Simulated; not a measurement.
# I2Na2P4Cl4, r2SCAN: a self-consistent calculation at fixed positions

Program: an electronic-structure code (development build), plane waves with its own PAW datasets. The cell is a known structure type with other elements put in, then strained and with its atoms displaced. It was generated, and needn't be a real material.

## Input

Lengths are in Å, energies in eV and positions fractional. Keys for the starting density, mixing and convergence are left out.

```yaml
crystal:
  lattice:
    - [4.019837, 4.201003, -0.024827]
    - [4.036528, -4.216903, 0.093419]
    - [-0.072766, 0.119494, -8.354743]
  atoms:
    - { symbol: I, position: [0.551959, 0.465118, 0.755944] }
    - { symbol: I, position: [0.49217, 0.488859, 0.240352] }
    - { symbol: Na, position: [0.987472, 0.025166, 0.001296] }
    - { symbol: Na, position: [0.002535, 0.01037, 0.514424] }
    - { symbol: P, position: [0.689385, 0.338109, 0.933805] }
    - { symbol: P, position: [0.318997, 0.692276, 0.430032] }
    - { symbol: P, position: [0.298587, 0.685584, 0.043339] }
    - { symbol: P, position: [0.693162, 0.307431, 0.552839] }
    - { symbol: Cl, position: [0.256561, 0.146932, 0.732938] }
    - { symbol: Cl, position: [0.775584, 0.801184, 0.24466] }
    - { symbol: Cl, position: [0.161781, 0.270381, 0.249879] }
    - { symbol: Cl, position: [0.812867, 0.728335, 0.748442] }
kpoints:
  mp_grid: { grid: [3, 3, 2], shift: [0.0, 0.0, 0.5] }
magnetization:
  spin_polarized: false
scf:
  occupations: { method: fermi_dirac }
  lower_state_search: "off"
hamiltonian:
  pseudopotentials: { kind: paw }
  xc: r2scan
total_charge: -1
basis:
  ecutwfc: 500
```

## Result

- Free energy: -25385.3669 eV per cell, -2115.4472 eV per atom (its zero depends on the PAW datasets)
- Energy extrapolated to zero smearing: -25385.2584 eV per cell
- Valence electrons: 101
- k-points at the start of the run: 9
- Spin: not polarised

Electrons near each atom are the smooth valence density's integral over a sphere (radii in Å: I 1.40, Na 1.40, P 1.39, Cl 1.28). The spheres may overlap, only waves up to 11 Å⁻¹ are summed, and the values aren't ionic charges.

| Atom | Electrons |
|---|---|
| I 1 | 16.28 |
| I 2 | 15.45 |
| Na 3 | 8.36 |
| Na 4 | 8.44 |
| P 5 | 5.61 |
| P 6 | 4.57 |
| P 7 | 4.40 |
| P 8 | 4.91 |
| Cl 9 | 6.35 |
| Cl 10 | 6.32 |
| Cl 11 | 6.40 |
| Cl 12 | 6.54 |

Long-wave Fourier components of the smooth valence density, as its integral over the cell times exp(-iG·r), in electrons:

| h k l | d, Å | Re | Im |
|---|---|---|---|
| 0 0 1 | 8.351 | 1.14 | 0.94 |
| 0 1 0 | 5.830 | -14.7 | -4.87 |
| 1 0 0 | 5.809 | -11.4 | 4.77 |
| 0 1 -1 | 4.854 | -7.81 | -1.94 |
| 1 0 1 | 4.785 | -9.30 | 0.54 |
| 1 0 -1 | 4.753 | 7.31 | 1.67 |
| 0 1 1 | 4.710 | 3.03 | 2.27 |
| 1 -1 0 | 4.208 | 45.8 | -6.68 |
| 0 0 2 | 4.176 | -20.5 | -2.37 |
| 1 1 0 | 4.028 | 32.9 | -2.81 |
| 1 -1 1 | 3.801 | 18.2 | -0.58 |
| 1 -1 -1 | 3.716 | -16.2 | 2.68 |
| 1 1 -1 | 3.652 | -3.02 | -0.48 |
| 1 1 1 | 3.604 | 5.94 | 1.22 |

This state isn't known to be the ground state.
